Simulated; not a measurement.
# La2RbCsO4, r2SCAN: a self-consistent calculation at fixed positions

Program: an electronic-structure code (development build), plane waves with its own PAW datasets. The cell is a crystal's, with a point defect. It was generated, and needn't be a real material.

## Input

Lengths are in Å, energies in eV and positions fractional. Keys for the starting density, mixing and convergence are left out.

```yaml
crystal:
  lattice:
    - [5.537275, 3.137518, -0.017148]
    - [-1.894762, 3.222394, 0.041651]
    - [-0.026974, -2.079625, 6.610564]
  atoms:
    - { symbol: La, position: [0.233967, 0.744012, 0.498487] }
    - { symbol: La, position: [0.757349, 0.251059, 0.517426] }
    - { symbol: Rb, position: [0.984906, 0.025509, 0.998035] }
    - { symbol: Cs, position: [0.486847, 0.399518, 0.986373] }
    - { symbol: O, position: [0.114221, 0.363888, 0.670574] }
    - { symbol: O, position: [0.637425, 0.869169, 0.660305] }
    - { symbol: O, position: [0.362444, 0.239222, 0.345783] }
    - { symbol: O, position: [0.884337, 0.682278, 0.338933] }
kpoints:
  mp_grid: { grid: [3, 5, 3], shift: [0.0, 0.5, 0.0] }
magnetization:
  spin_polarized: false
scf:
  occupations: { method: cold, width: 0.0501 }
  lower_state_search: "off"
hamiltonian:
  pseudopotentials: { kind: paw }
  xc: r2scan
total_charge: 2
basis:
  ecutwfc: 500
```

## Result

- Free energy: -23794.0001 eV per cell, -2974.2500 eV per atom (its zero depends on the PAW datasets)
- Energy extrapolated to zero smearing: -23793.9977 eV per cell
- Valence electrons: 62
- k-points at the start of the run: 23
- Spin: not polarised

Electrons near each atom are the smooth valence density's integral over a sphere (radii in Å: La 1.40, Rb 1.40, Cs 1.40, O 0.95). The spheres may overlap, only waves up to 11 Å⁻¹ are summed, and the values aren't ionic charges.

| Atom | Electrons |
|---|---|
| La 1 | 8.30 |
| La 2 | 8.29 |
| Rb 3 | 7.43 |
| Cs 4 | 6.65 |
| O 5 | 5.60 |
| O 6 | 5.61 |
| O 7 | 5.56 |
| O 8 | 5.56 |

Long-wave Fourier components of the smooth valence density, as its integral over the cell times exp(-iG·r), in electrons:

| h k l | d, Å | Re | Im |
|---|---|---|---|
| 0 0 1 | 6.627 | -15.0 | 1.82 |
| 1 0 0 | 6.279 | 2.88 | 0.19 |
| 1 0 -1 | 4.981 | 0.92 | 0.39 |
| 1 0 1 | 4.227 | -1.68 | -0.16 |
| 0 1 0 | 3.618 | -0.11 | -3.85 |
| 0 1 -1 | 3.576 | 1.84 | -4.27 |
| 0 0 2 | 3.314 | 9.13 | 0.18 |
| 1 -1 0 | 3.214 | 3.74 | 0.88 |
| 1 1 -1 | 3.151 | 3.31 | -0.27 |
| 1 0 -2 | 3.150 | -1.46 | 0.52 |
| 2 0 0 | 3.139 | -1.29 | 0.88 |
| 1 -1 1 | 3.065 | -1.97 | -4.51 |
| 1 1 0 | 3.061 | -2.17 | 6.28 |
| 2 0 -1 | 3.035 | 0.23 | 1.39 |

This state isn't known to be the ground state.
